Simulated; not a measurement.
# Ag5S4PF2, PBE: a self-consistent calculation at fixed positions

Program: an electronic-structure code (development build), plane waves with its own PAW datasets. The cell is a known structure type with other elements put in, then strained and with its atoms displaced. It was generated, and needn't be a real material.

## Input

Lengths are in Å, energies in eV and positions fractional. Keys for the starting density, mixing and convergence are left out.

```yaml
crystal:
  lattice:
    - [-7.533072, -0.312047, -0.067597]
    - [0.057239, -0.099898, 6.035902]
    - [0.262865, 5.343931, 2.92939]
  atoms:
    - { symbol: Ag, position: [0.523558, 0.391555, 0.023643] }
    - { symbol: Ag, position: [0.776294, 0.694659, 0.346821] }
    - { symbol: Ag, position: [0.230176, 0.062006, 0.66507] }
    - { symbol: Ag, position: [0.199242, 0.697755, 0.320615] }
    - { symbol: Ag, position: [0.779364, 0.077503, 0.640844] }
    - { symbol: S, position: [0.989764, 0.41573, 0.660115] }
    - { symbol: S, position: [0.982773, 0.142136, 0.288117] }
    - { symbol: P, position: [0.022716, 0.47942, 0.003676] }
    - { symbol: S, position: [0.204529, 0.681708, 0.996037] }
    - { symbol: S, position: [0.770131, 0.629576, 0.022259] }
    - { symbol: F, position: [0.493612, 0.935625, 0.344045] }
    - { symbol: F, position: [0.495611, 0.296671, 0.647136] }
kpoints:
  mp_grid: { grid: [3, 4, 4], shift: [0.0, 0.5, 0.5] }
magnetization:
  spin_polarized: false
scf:
  occupations: { method: fermi_dirac }
  lower_state_search: "off"
hamiltonian:
  pseudopotentials: { kind: paw }
  xc: pbe
total_charge: 1
basis:
  ecutwfc: 420
```

## Result

- Free energy: -43937.1233 eV per cell, -3661.4269 eV per atom (its zero depends on the PAW datasets)
- Energy extrapolated to zero smearing: -43937.0358 eV per cell
- Valence electrons: 137
- k-points at the start of the run: 24
- Spin: not polarised

Electrons near each atom are the smooth valence density's integral over a sphere (radii in Å: Ag 1.40, S 1.32, P 1.39, F 0.96). The spheres may overlap, only waves up to 11 Å⁻¹ are summed, and the values aren't ionic charges.

| Atom | Electrons |
|---|---|
| Ag 1 | 17.82 |
| Ag 2 | 18.09 |
| Ag 3 | 17.95 |
| Ag 4 | 18.20 |
| Ag 5 | 17.82 |
| S 6 | 5.31 |
| S 7 | 5.43 |
| P 8 | 5.69 |
| S 9 | 6.25 |
| S 10 | 5.59 |
| F 11 | 6.57 |
| F 12 | 6.58 |

Long-wave Fourier components of the smooth valence density, as its integral over the cell times exp(-iG·r), in electrons:

| h k l | d, Å | Re | Im |
|---|---|---|---|
| 1 0 0 | 7.511 | -0.60 | 3.14 |
| 0 0 1 | 5.377 | -17.6 | -5.30 |
| 0 1 0 | 5.340 | 0.68 | 4.12 |
| 0 1 1 | 5.186 | 9.22 | 17.0 |
| 1 0 -1 | 4.560 | -14.5 | -1.50 |
| 1 1 0 | 4.402 | 8.38 | 10.1 |
| 1 -1 -1 | 4.390 | 7.10 | -16.0 |
| 1 -1 0 | 4.303 | 1.83 | -17.7 |
| 1 0 1 | 4.206 | -10.6 | -2.96 |
| 1 1 1 | 4.155 | 14.8 | 9.74 |
| 2 0 0 | 3.756 | -23.6 | -6.22 |
| 2 0 -1 | 3.210 | 30.6 | -3.61 |
| 2 -1 -1 | 3.131 | -21.9 | 36.8 |
| 0 1 -1 | 3.129 | -59.1 | -25.5 |

This state isn't known to be the ground state.
